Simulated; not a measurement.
# As3TiTb, PBE0: a self-consistent calculation at fixed positions

Program: an electronic-structure code (development build), plane waves with its own PAW datasets. The cell is a known structure type with other elements put in, at an estimated volume. It was generated, and needn't be a real material.

## Input

Lengths are in Å, energies in eV and positions fractional. Keys for the starting density, mixing and convergence are left out.

```yaml
crystal:
  lattice:
    - [4.470086, 0.0, 0.0]
    - [0.0, 4.470086, 0.0]
    - [0.0, 0.0, 4.470086]
  atoms:
    - { symbol: As, position: [0.5, 0.5, 0.0] }
    - { symbol: As, position: [0.0, 0.5, 0.5] }
    - { symbol: As, position: [0.5, 0.0, 0.5] }
    - { symbol: Ti, position: [0.5, 0.5, 0.5] }
    - { symbol: Tb, position: [0.0, 0.0, 0.0] }
kpoints:
  mp_grid: { grid: [2, 2, 2], shift: [0, 0, 0] }
magnetization:
  spin_polarized: false
scf:
  occupations: { method: fermi_dirac, width: 0.0987 }
hamiltonian:
  pseudopotentials: { kind: paw }
  xc: pbe0
basis:
  ecutwfc: 420
```

## Result

The hybrid ran on the mesh above. Its free energy and density were then corrected to a 4×4×4 mesh, by adding the change that a PBE run showed between the two meshes.

- Free energy: -27008.3907 eV per cell, -5401.6781 eV per atom (its zero depends on the PAW datasets)
- Valence electrons: 76
- Spin: not polarised

Electrons near each atom are the smooth valence density's integral over a sphere (radii in Å: As 1.40, Ti 1.40, Tb 1.40). The spheres may overlap, only waves up to 11 Å⁻¹ are summed, and the values aren't ionic charges.

| Atom | Electrons |
|---|---|
| As 1 | 14.49 |
| As 2 | 14.49 |
| As 3 | 14.49 |
| Ti 4 | 12.43 |
| Tb 5 | 16.71 |

Long-wave Fourier components of the smooth valence density, as its integral over the cell times exp(-iG·r), in electrons:

| h k l | d, Å | Re | Im |
|---|---|---|---|
| 0 0 1 | 4.470 | -7.22 | 0.00 |
| 0 1 0 | 4.470 | -7.22 | 0.00 |
| 1 0 0 | 4.470 | -7.22 | 0.00 |
| 0 1 1 | 3.161 | 9.26 | 0.00 |
| 0 1 -1 | 3.161 | 9.27 | 0.00 |
| 1 0 1 | 3.161 | 9.26 | 0.00 |
| 1 0 -1 | 3.161 | 9.27 | 0.00 |
| 1 1 0 | 3.161 | 9.27 | 0.00 |
| 1 -1 0 | 3.161 | 9.26 | 0.00 |
| 1 1 1 | 2.581 | 30.8 | 0.00 |
| 1 1 -1 | 2.581 | 30.8 | 0.00 |
| 1 -1 1 | 2.581 | 30.8 | 0.00 |
| 1 -1 -1 | 2.581 | 30.8 | 0.00 |
| 0 0 2 | 2.235 | 38.1 | 0.00 |

A later search on this cell and these settings reached a state 22 meV per atom lower, so the state above isn't the ground state.
